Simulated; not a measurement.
# C2Se2O4P2, Hartree-Fock: a self-consistent calculation at fixed positions

Program: an electronic-structure code (development build), plane waves with its own PAW datasets. The cell is a known structure type with other elements put in, at an estimated volume. It was generated, and needn't be a real material.

## Input

Lengths are in Å, energies in eV and positions fractional. Keys for the starting density, mixing and convergence are left out.

```yaml
crystal:
  lattice:
    - [2.798041, 2.765215, 0.0]
    - [2.798041, -2.765215, 0.0]
    - [0.809219, 0.0, -8.83711]
  atoms:
    - { symbol: C, position: [0.633, 0.367, 0.5] }
    - { symbol: C, position: [0.367, 0.633, 0.5] }
    - { symbol: Se, position: [0.273, 0.273, 0.8811] }
    - { symbol: Se, position: [0.727, 0.727, 0.1189] }
    - { symbol: O, position: [0.788, 0.328, 0.6109] }
    - { symbol: O, position: [0.672, 0.212, 0.3891] }
    - { symbol: O, position: [0.212, 0.672, 0.3891] }
    - { symbol: O, position: [0.328, 0.788, 0.6109] }
    - { symbol: P, position: [0.7732, 0.7732, 0.777] }
    - { symbol: P, position: [0.2268, 0.2268, 0.223] }
kpoints:
  mp_grid: { grid: [3, 3, 1], shift: [0, 0, 0] }
magnetization:
  spin_polarized: false
scf:
  occupations: { method: fermi_dirac }
hamiltonian:
  pseudopotentials: { kind: paw }
  xc: hf
basis:
  ecutwfc: 420
```

## Result

The hybrid ran on the mesh above. Its free energy and density were then corrected to a 5×5×2 mesh, by adding the change that a PBE run showed between the two meshes.

- Free energy: -15059.2964 eV per cell, -1505.9296 eV per atom (its zero depends on the PAW datasets)
- Valence electrons: 74
- k-points at the start of the run: 4
- Spin: not polarised

Electrons near each atom are the smooth valence density's integral over a sphere (radii in Å: C 1.06, Se 1.40, O 0.95, P 1.39). The spheres may overlap, only waves up to 11 Å⁻¹ are summed, and the values aren't ionic charges.

| Atom | Electrons |
|---|---|
| C 1 | 6.30 |
| C 2 | 6.30 |
| Se 3 | 14.81 |
| Se 4 | 14.81 |
| O 5 | 6.19 |
| O 6 | 6.19 |
| O 7 | 6.19 |
| O 8 | 6.19 |
| P 9 | 3.40 |
| P 10 | 3.40 |

Long-wave Fourier components of the smooth valence density, as its integral over the cell times exp(-iG·r), in electrons:

| h k l | d, Å | Re | Im |
|---|---|---|---|
| 0 0 1 | 8.837 | -1.42 | 0.00 |
| 0 0 2 | 4.419 | 6.32 | 0.00 |
| 0 1 0 | 3.925 | -8.87 | 0.00 |
| 1 0 0 | 3.925 | -8.87 | 0.00 |
| 0 1 1 | 3.676 | 14.4 | 0.00 |
| 1 0 1 | 3.676 | 14.4 | 0.00 |
| 0 1 -1 | 3.505 | -9.18 | 0.00 |
| 1 0 -1 | 3.505 | -9.18 | 0.00 |
| 0 1 2 | 3.033 | 17.4 | 0.00 |
| 1 0 2 | 3.033 | 17.4 | 0.00 |
| 0 0 3 | 2.946 | -9.80 | 0.00 |
| 0 1 -2 | 2.845 | -24.1 | 0.00 |
| 1 0 -2 | 2.845 | -24.1 | 0.00 |
| 1 1 0 | 2.786 | -5.10 | 0.00 |

This state isn't known to be the ground state.
